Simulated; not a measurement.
# IrCl2, PBE: a self-consistent calculation at fixed positions

Program: an electronic-structure code (development build), plane waves with its own PAW datasets. The system is an isolated atom, molecule or cluster in a periodic box.

## Input

Lengths are in Å, energies in eV and positions fractional. Keys for the starting density, mixing and convergence are left out.

```yaml
crystal:
  lattice:
    - [10.030506, 0.0, 0.0]
    - [0.0, 12.418626, 0.0]
    - [0.0, 0.0, 12.655513]
  atoms:
    - { symbol: Ir, position: [0.49414512, 0.499775134, 0.493922754], spin: 0.23 }
    - { symbol: Cl, position: [0.540656032, 0.628988523, 0.364066835] }
    - { symbol: Cl, position: [0.459343968, 0.371011477, 0.635933165] }
kpoints:
  mp_grid: { grid: [1, 1, 1], shift: [0.0, 0.0, 0.0] }
magnetization:
  spin_polarized: true
scf:
  occupations: { method: cold, width: 0.1403 }
hamiltonian:
  pseudopotentials: { kind: paw }
  xc: pbe
basis:
  ecutwfc: 420
```

## Result

- Free energy: -14091.5765 eV per cell, -4697.1922 eV per atom (its zero depends on the PAW datasets)
- Valence electrons: 31
- Spin: collinear
- Total spin moment of the cell: about 3.0 μB

Electrons near each atom are the smooth valence density's integral over a sphere (radii in Å: Ir 1.40, Cl 1.28). The spheres may overlap, only waves up to 11 Å⁻¹ are summed, and the values aren't ionic charges. The spin moments are the program's own, from other spheres that don't overlap.

| Atom | Electrons | Spin moment, μB |
|---|---|---|
| Ir 1 | 15.31 | 1.88 |
| Cl 2 | 6.11 | 0.21 |
| Cl 3 | 6.08 | 0.21 |

Long-wave Fourier components of the smooth valence density, as its integral over the cell times exp(-iG·r), in electrons:

| h k l | d, Å | Re | Im |
|---|---|---|---|
| 0 0 1 | 12.655 | -25.2 | -0.60 |
| 0 1 0 | 12.419 | -25.6 | -0.04 |
| 1 0 0 | 10.030 | -28.7 | -0.59 |
| 0 1 1 | 8.864 | 28.6 | 0.62 |
| 0 1 -1 | 8.864 | 14.5 | -0.55 |
| 1 0 1 | 7.861 | 25.8 | 1.13 |
| 1 0 -1 | 7.861 | 21.1 | 0.00 |
| 1 1 0 | 7.803 | 21.5 | 0.60 |
| 1 -1 0 | 7.803 | 26.1 | 0.53 |
| 1 1 1 | 6.642 | -26.7 | -1.13 |
| 1 1 -1 | 6.642 | -10.7 | -0.01 |
| 1 -1 1 | 6.642 | -16.8 | -1.07 |
| 1 -1 -1 | 6.642 | -26.5 | 0.04 |
| 0 0 2 | 6.328 | 13.0 | 1.10 |

This state isn't known to be the ground state.
